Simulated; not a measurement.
# Eu4Mg8, PBE: a self-consistent calculation at fixed positions

Program: an electronic-structure code (development build), plane waves with its own PAW datasets. The cell matches entry 1524750 of the Crystallography Open Database, at 0.975 times its volume per atom.

## Input

Lengths are in Å, energies in eV and positions fractional. Keys for the starting density, mixing and convergence are left out.

```yaml
crystal:
  lattice:
    - [3.172894, 5.49561, 0.0]
    - [-3.172894, 5.49561, 0.0]
    - [0.0, 0.0, 10.262328]
  atoms:
    - { symbol: Eu, position: [0.3333, 0.3334, 0.063] }
    - { symbol: Eu, position: [0.6666, 0.6667, 0.563] }
    - { symbol: Eu, position: [0.3333, 0.3334, 0.437] }
    - { symbol: Eu, position: [0.6667, 0.6667, 0.937] }
    - { symbol: Mg, position: [0.0, 0.0, 0.0] }
    - { symbol: Mg, position: [0.0, 0.0, 0.5] }
    - { symbol: Mg, position: [0.833, 0.833, 0.25] }
    - { symbol: Mg, position: [0.167, 0.666, 0.75] }
    - { symbol: Mg, position: [0.334, 0.833, 0.25] }
    - { symbol: Mg, position: [0.167, 0.167, 0.75] }
    - { symbol: Mg, position: [0.833, 0.334, 0.25] }
    - { symbol: Mg, position: [0.666, 0.167, 0.75] }
kpoints:
  mp_grid: { grid: [4, 4, 2], shift: [0.0, 0.0, 0.5] }
magnetization:
  spin_polarized: false
scf:
  occupations: { method: fermi_dirac }
  lower_state_search: "off"
hamiltonian:
  pseudopotentials: { kind: paw }
  xc: pbe
basis:
  ecutwfc: 420
```

## Result

- Free energy: -50430.7814 eV per cell, -4202.5651 eV per atom (its zero depends on the PAW datasets)
- Energy extrapolated to zero smearing: -50428.9098 eV per cell
- Valence electrons: 148
- k-points at the start of the run: 10
- Spin: not polarised

Electrons near each atom are the smooth valence density's integral over a sphere (radii in Å: Eu 1.40, Mg 1.40). The spheres may overlap, only waves up to 11 Å⁻¹ are summed, and the values aren't ionic charges.

| Atom | Electrons |
|---|---|
| Eu 1 | 14.67 |
| Eu 2 | 14.67 |
| Eu 3 | 14.67 |
| Eu 4 | 14.67 |
| Mg 5 | 8.87 |
| Mg 6 | 8.87 |
| Mg 7 | 8.87 |
| Mg 8 | 8.87 |
| Mg 9 | 8.87 |
| Mg 10 | 8.87 |
| Mg 11 | 8.87 |
| Mg 12 | 8.87 |

Long-wave Fourier components of the smooth valence density, as its integral over the cell times exp(-iG·r), in electrons:

| h k l | d, Å | Re | Im |
|---|---|---|---|
| 0 1 0 | 5.496 | -1.50 | 0.01 |
| 1 0 0 | 5.496 | -1.49 | 0.00 |
| 1 1 0 | 5.496 | -1.49 | 0.00 |
| 0 0 2 | 5.131 | 3.41 | 0.00 |
| 0 1 1 | 4.845 | -2.79 | 0.01 |
| 0 1 -1 | 4.845 | 2.79 | -0.01 |
| 1 0 1 | 4.845 | -2.79 | 0.00 |
| 1 0 -1 | 4.845 | 2.80 | 0.01 |
| 1 1 1 | 4.845 | 2.79 | 0.00 |
| 1 1 -1 | 4.845 | -2.80 | 0.01 |
| 0 1 2 | 3.751 | -8.05 | 0.01 |
| 0 1 -2 | 3.751 | -8.05 | 0.01 |
| 1 0 2 | 3.751 | -8.04 | 0.00 |
| 1 0 -2 | 3.751 | -8.04 | -0.01 |

This state isn't known to be the ground state.
